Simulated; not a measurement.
# Ta2B4, PBEsol: a self-consistent calculation at fixed positions

Program: an electronic-structure code (development build), plane waves with its own PAW datasets. The cell is a known structure type with other elements put in, at an estimated volume, with no exact symmetry. It was generated, and needn't be a real material.

## Input

Lengths are in Å, energies in eV and positions fractional. Keys for the starting density, mixing and convergence are left out.

```yaml
crystal:
  lattice:
    - [4.80117589, 2.76249692, -0.01263863]
    - [-1.61431491, 2.78661353, -0.01362032]
    - [0.00051056, -0.01608212, 3.33219256]
  atoms:
    - { symbol: Ta, position: [0.998023, 0.986871, 0.019129] }
    - { symbol: Ta, position: [0.499568, 0.497653, 0.994239] }
    - { symbol: B, position: [0.162304, 0.491623, 0.500766] }
    - { symbol: B, position: [0.670069, 0.000412, 0.489377] }
    - { symbol: B, position: [0.330354, 0.979479, 0.501126] }
    - { symbol: B, position: [0.831661, 0.495593, 0.507711] }
kpoints:
  mp_grid: { grid: [3, 6, 5], shift: [0.0, 0.0, 0.0] }
magnetization:
  spin_polarized: false
scf:
  occupations: { method: fermi_dirac }
  lower_state_search: "off"
hamiltonian:
  pseudopotentials: { kind: paw }
  xc: pbesol
basis:
  ecutwfc: 420
```

## Result

- Free energy: -20227.5163 eV per cell, -3371.2527 eV per atom (its zero depends on the PAW datasets)
- Energy extrapolated to zero smearing: -20227.4849 eV per cell
- Valence electrons: 38
- k-points at the start of the run: 46
- Spin: not polarised

Electrons near each atom are the smooth valence density's integral over a sphere (radii in Å: Ta 1.40, B 1.15). The spheres may overlap, only waves up to 11 Å⁻¹ are summed, and the values aren't ionic charges.

| Atom | Electrons |
|---|---|
| Ta 1 | 11.45 |
| Ta 2 | 11.42 |
| B 3 | 3.21 |
| B 4 | 3.20 |
| B 5 | 3.18 |
| B 6 | 3.23 |

Long-wave Fourier components of the smooth valence density, as the integral over the cell of the density times exp(-iG·r), in electrons:

| h k l | d, Å | Re | Im |
|---|---|---|---|
| 1 0 0 | 5.539 | 0.12 | 0.15 |
| 0 0 1 | 3.332 | 8.38 | -0.65 |
| 0 1 0 | 3.220 | -0.03 | 0.57 |
| 1 0 -1 | 2.861 | -0.16 | 0.96 |
| 1 0 1 | 2.849 | -0.07 | -0.89 |
| 1 -1 0 | 2.788 | 9.36 | -0.38 |
| 1 1 0 | 2.780 | 9.57 | 0.53 |
| 2 0 0 | 2.770 | 9.32 | 0.14 |
| 0 1 -1 | 2.325 | -0.08 | 1.10 |
| 0 1 1 | 2.306 | 0.02 | -0.56 |
| 1 1 -1 | 2.145 | 8.93 | 0.84 |
| 1 -1 1 | 2.143 | 9.24 | -0.71 |
| 2 0 -1 | 2.135 | 9.14 | 0.46 |
| 1 -1 -1 | 2.133 | 9.04 | -0.05 |

This state isn't known to be the ground state.
